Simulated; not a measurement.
# Br2Li2O4H8, a composed functional: a self-consistent calculation at fixed positions

Program: an electronic-structure code (development build), plane waves with its own PAW datasets. The cell is a slab in vacuum. It was generated, and needn't be a real material.

## Input

Lengths are in Å, energies in eV and positions fractional. Keys for the starting density, mixing and convergence are left out.

```yaml
crystal:
  lattice:
    - [6.460252, 0.0, 0.0]
    - [2.37309, -6.132369, 0.0]
    - [0.0, 0.0, 13.283058]
  atoms:
    - { symbol: Br, position: [0.794618, 0.115566, 0.112122] }
    - { symbol: Br, position: [0.410141, 0.73184, 0.040685] }
    - { symbol: Li, position: [0.572813, 0.148474, 0.277801] }
    - { symbol: Li, position: [0.118337, 0.319515, 0.179296] }
    - { symbol: O, position: [0.326329, 0.040361, 0.231819] }
    - { symbol: O, position: [0.368116, 0.429012, 0.22658] }
    - { symbol: O, position: [0.291139, 0.241108, 0.032488] }
    - { symbol: O, position: [0.945931, 0.59221, 0.113903] }
    - { symbol: H, position: [0.249588, 0.008485, 0.277128] }
    - { symbol: H, position: [0.468002, 0.467442, 0.176476] }
    - { symbol: H, position: [0.437052, 0.222677, 0.071284] }
    - { symbol: H, position: [0.775443, 0.592848, 0.081506] }
    - { symbol: H, position: [0.281486, 0.098189, 0.025251] }
    - { symbol: H, position: [0.936484, 0.738578, 0.122862] }
    - { symbol: H, position: [0.383122, 0.903622, 0.194447] }
    - { symbol: H, position: [0.297689, 0.566946, 0.271372] }
kpoints:
  mp_grid: { grid: [3, 3, 1], shift: [0.5, 0.5, 0.0] }
magnetization:
  spin_polarized: false
scf:
  occupations: { method: fermi_dirac, width: 0.034 }
  lower_state_search: "off"
hamiltonian:
  pseudopotentials: { kind: paw }
  xc: { exchange: r2scan, correlation: pbe }
basis:
  ecutwfc: 500
```

## Result

- Free energy: -8402.4731 eV per cell, -525.1546 eV per atom (its zero depends on the PAW datasets)
- Energy extrapolated to zero smearing: -8402.4731 eV per cell
- Valence electrons: 52
- k-points at the start of the run: 5
- Spin: not polarised

Electrons near each atom are the smooth valence density's integral over a sphere (radii in Å: Br 1.40, Li 1.40, O 0.95, H 0.66). The spheres may overlap, only waves up to 11 Å⁻¹ are summed, and the values aren't ionic charges.

| Atom | Electrons |
|---|---|
| Br 1 | 6.13 |
| Br 2 | 6.12 |
| Li 3 | 2.85 |
| Li 4 | 3.20 |
| O 5 | 6.17 |
| O 6 | 5.95 |
| O 7 | 5.96 |
| O 8 | 5.91 |
| H 9 | 1.43 |
| H 10 | 0.90 |
| H 11 | 0.90 |
| H 12 | 0.64 |
| H 13 | 1.06 |
| H 14 | 1.10 |
| H 15 | 1.02 |
| H 16 | 0.88 |

Long-wave Fourier components of the smooth valence density, as its integral over the cell times exp(-iG·r), in electrons:

| h k l | d, Å | Re | Im |
|---|---|---|---|
| 0 0 1 | 13.283 | 28.6 | -33.4 |
| 0 0 2 | 6.641 | -3.59 | -24.4 |
| 0 1 0 | 6.132 | -0.16 | -8.19 |
| 1 0 0 | 6.025 | -7.76 | -13.2 |
| 0 1 1 | 5.568 | -8.42 | -2.09 |
| 0 1 -1 | 5.568 | 5.31 | -1.85 |
| 1 0 1 | 5.487 | -9.45 | -0.07 |
| 1 0 -1 | 5.487 | 7.15 | -9.99 |
| 1 1 0 | 5.376 | -8.67 | 3.39 |
| 1 1 1 | 4.983 | -1.15 | 5.20 |
| 1 1 -1 | 4.983 | -9.56 | -5.34 |
| 0 1 2 | 4.505 | -2.73 | 7.51 |
| 0 1 -2 | 4.505 | 0.33 | 1.79 |
| 1 0 2 | 4.462 | 3.08 | -0.10 |

This state isn't known to be the ground state.
